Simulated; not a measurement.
# Pd2InTb, PBE: a self-consistent calculation at fixed positions

Program: an electronic-structure code (development build), plane waves with its own PAW datasets. The cell is a known structure type with other elements put in, at an estimated volume. It was generated, and needn't be a real material.

## Input

Lengths are in Å, energies in eV and positions fractional. Keys for the starting density, mixing and convergence are left out.

```yaml
crystal:
  lattice:
    - [0.0, 3.34921318, 3.34921318]
    - [3.34921318, 0.0, 3.34921318]
    - [3.34921318, 3.34921318, 0.0]
  atoms:
    - { symbol: Pd, position: [0.25, 0.25, 0.25] }
    - { symbol: Pd, position: [0.75, 0.75, 0.75] }
    - { symbol: In, position: [0.0, 0.0, 0.0] }
    - { symbol: Tb, position: [0.5, 0.5, 0.5] }
kpoints:
  mp_grid: { grid: [5, 5, 5], shift: [0.0, 0.0, 0.0] }
magnetization:
  spin_polarized: true
scf:
  occupations: { method: cold, width: 0.0147 }
hamiltonian:
  pseudopotentials: { kind: paw }
  xc: pbe
basis:
  ecutwfc: 420
```

## Result

- Free energy: -29490.2115 eV per cell, -7372.5529 eV per atom (its zero depends on the PAW datasets)
- Energy extrapolated to zero smearing: -29490.2115 eV per cell
- Valence electrons: 68
- k-points at the start of the run: 63 (the crystal's symmetry wasn't imposed)
- Spin: collinear
- Total spin moment of the cell: about 6.1 μB

Electrons near each atom are the smooth valence density's integral over a sphere (radii in Å: Pd 1.40, In 1.40, Tb 1.40). The spheres may overlap, only waves up to 11 Å⁻¹ are summed, and the values aren't ionic charges. The spin moments are the program's own, from other spheres that don't overlap.

| Atom | Electrons | Spin moment, μB |
|---|---|---|
| Pd 1 | 17.35 | 0.02 |
| Pd 2 | 17.35 | 0.02 |
| In 3 | 11.57 | 0.01 |
| Tb 4 | 16.87 | 5.90 |

Long-wave Fourier components of the smooth valence density, as its integral over the cell times exp(-iG·r), in electrons:

| h k l | d, Å | Re | Im |
|---|---|---|---|
| 1 1 1 | 3.867 | -4.50 | 0.00 |
| 0 0 1 | 3.867 | -4.50 | 0.00 |
| 0 1 0 | 3.867 | -4.50 | 0.00 |
| 1 0 0 | 3.867 | -4.50 | 0.00 |
| 0 1 1 | 3.349 | -4.54 | 0.00 |
| 1 0 1 | 3.349 | -4.54 | 0.00 |
| 1 1 0 | 3.349 | -4.54 | 0.00 |
| 1 1 2 | 2.368 | 33.7 | 0.00 |
| 1 -1 0 | 2.368 | 33.7 | 0.00 |
| 0 1 -1 | 2.368 | 33.7 | 0.00 |
| 1 0 -1 | 2.368 | 33.7 | 0.00 |
| 1 2 1 | 2.368 | 33.7 | 0.00 |
| 2 1 1 | 2.368 | 33.7 | 0.00 |
| 1 2 2 | 2.020 | -2.91 | 0.00 |

This state isn't known to be the ground state. An open f shell has many self-consistent states, and a run often ends in a higher one.
